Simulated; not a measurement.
# Nb2S4, r2SCAN +U with spin-orbit coupling: a self-consistent calculation at fixed positions

Program: an electronic-structure code (development build), plane waves with its own PAW datasets. The cell is a known structure type with other elements put in, at an estimated volume. It was generated, and needn't be a real material. It carries a charge of -2 e.

## Input

Lengths are in Å, energies in eV and positions fractional. Keys for the starting density, mixing and convergence are left out.

```yaml
crystal:
  lattice:
    - [1.66174, 0.959404, 6.103062]
    - [-1.66174, 2.878214, 0.0]
    - [1.66174, 4.797024, -6.103062]
  atoms:
    - { symbol: Nb, position: [0.0, 0.0, 0.0], spin: 1, spin_axis: [0.75316, -0.27005, -0.59985] }
    - { symbol: Nb, position: [0.5, 0.0, 0.5], spin: 1, spin_axis: [0.75316, -0.27005, -0.59985] }
    - { symbol: S, position: [0.0, 0.25, 0.25] }
    - { symbol: S, position: [0.5, 0.25, 0.75] }
    - { symbol: S, position: [0.0, 0.75, 0.75] }
    - { symbol: S, position: [0.5, 0.75, 0.25] }
kpoints:
  mp_grid: { grid: [4, 6, 4], shift: [0.5, 0.5, 0.0] }
magnetization:
  noncollinear: true
  spin_orbit: true
scf:
  occupations: { method: fermi_dirac, width: 0.0176 }
hamiltonian:
  pseudopotentials: { kind: paw_fr }
  xc: r2scan
  hubbard:
    projectors: all-electron-ortho-atomic
    sites: [{ species: Nb, l: d, u_eff: 0.9 }]
total_charge: -2
basis:
  ecutwfc: 500
```

## Result

- Free energy: -12722.9222 eV per cell, -2120.4870 eV per atom (its zero depends on the PAW datasets)
- Energy extrapolated to zero smearing: -12722.9211 eV per cell
- Valence electrons: 52
- k-points at the start of the run: 96 (the crystal's symmetry wasn't imposed)
- Spin: spinor wavefunctions
- Total spin moment of the cell: about (0.0, 0.0, 0.0) μB

Electrons near each atom are the smooth valence density's integral over a sphere (radii in Å: Nb 1.40, S 1.32). The spheres may overlap, only waves up to 11 Å⁻¹ are summed, and the values aren't ionic charges. The spin moments are the program's own, under a smooth weight round each atom that overlaps its neighbours', so an atom can show some of a neighbour's spin and they needn't add up to the total.

| Atom | Electrons | Spin moment (x, y, z), μB |
|---|---|---|
| Nb 1 | 11.80 | 0.05, -0.02, -0.04 |
| Nb 2 | 11.80 | -0.05, 0.02, 0.04 |
| S 3 | 5.69 | 0.00, 0.00, 0.00 |
| S 4 | 5.69 | 0.00, 0.00, 0.00 |
| S 5 | 5.69 | 0.00, 0.00, 0.00 |
| S 6 | 5.69 | 0.00, 0.00, 0.00 |

Eigenvalues of the Hubbard occupation matrices (spin and orbital together):

- Nb 1 4d: 0.38 0.39 0.39 0.40 0.44 0.46 0.47 0.48 0.50 0.52
- Nb 2 4d: 0.38 0.39 0.39 0.40 0.44 0.46 0.47 0.48 0.50 0.52

Long-wave Fourier components of the smooth valence density, as the integral over the cell of the density times exp(-iG·r), in electrons:

| h k l | d, Å | Re | Im |
|---|---|---|---|
| 1 0 -1 | 6.103 | 21.7 | 0.00 |
| 2 0 -2 | 3.051 | 2.78 | 0.00 |
| 1 0 1 | 2.843 | 12.9 | 0.00 |
| 0 1 0 | 2.843 | 12.9 | 0.00 |
| 0 1 2 | 2.843 | 12.9 | 0.00 |
| 1 -1 -1 | 2.746 | 3.19 | 0.00 |
| 0 0 2 | 2.746 | 3.19 | 0.00 |
| 1 1 1 | 2.746 | 3.19 | 0.00 |
| 2 0 0 | 2.437 | 17.1 | 0.00 |
| 1 1 -1 | 2.437 | 17.2 | 0.00 |
| 1 -1 -3 | 2.437 | 17.1 | 0.00 |
| 2 -1 -2 | 2.263 | 9.13 | 0.00 |
| 1 0 -3 | 2.263 | 9.14 | 0.00 |
| 2 1 0 | 2.263 | 9.14 | 0.00 |

This state isn't known to be the ground state.
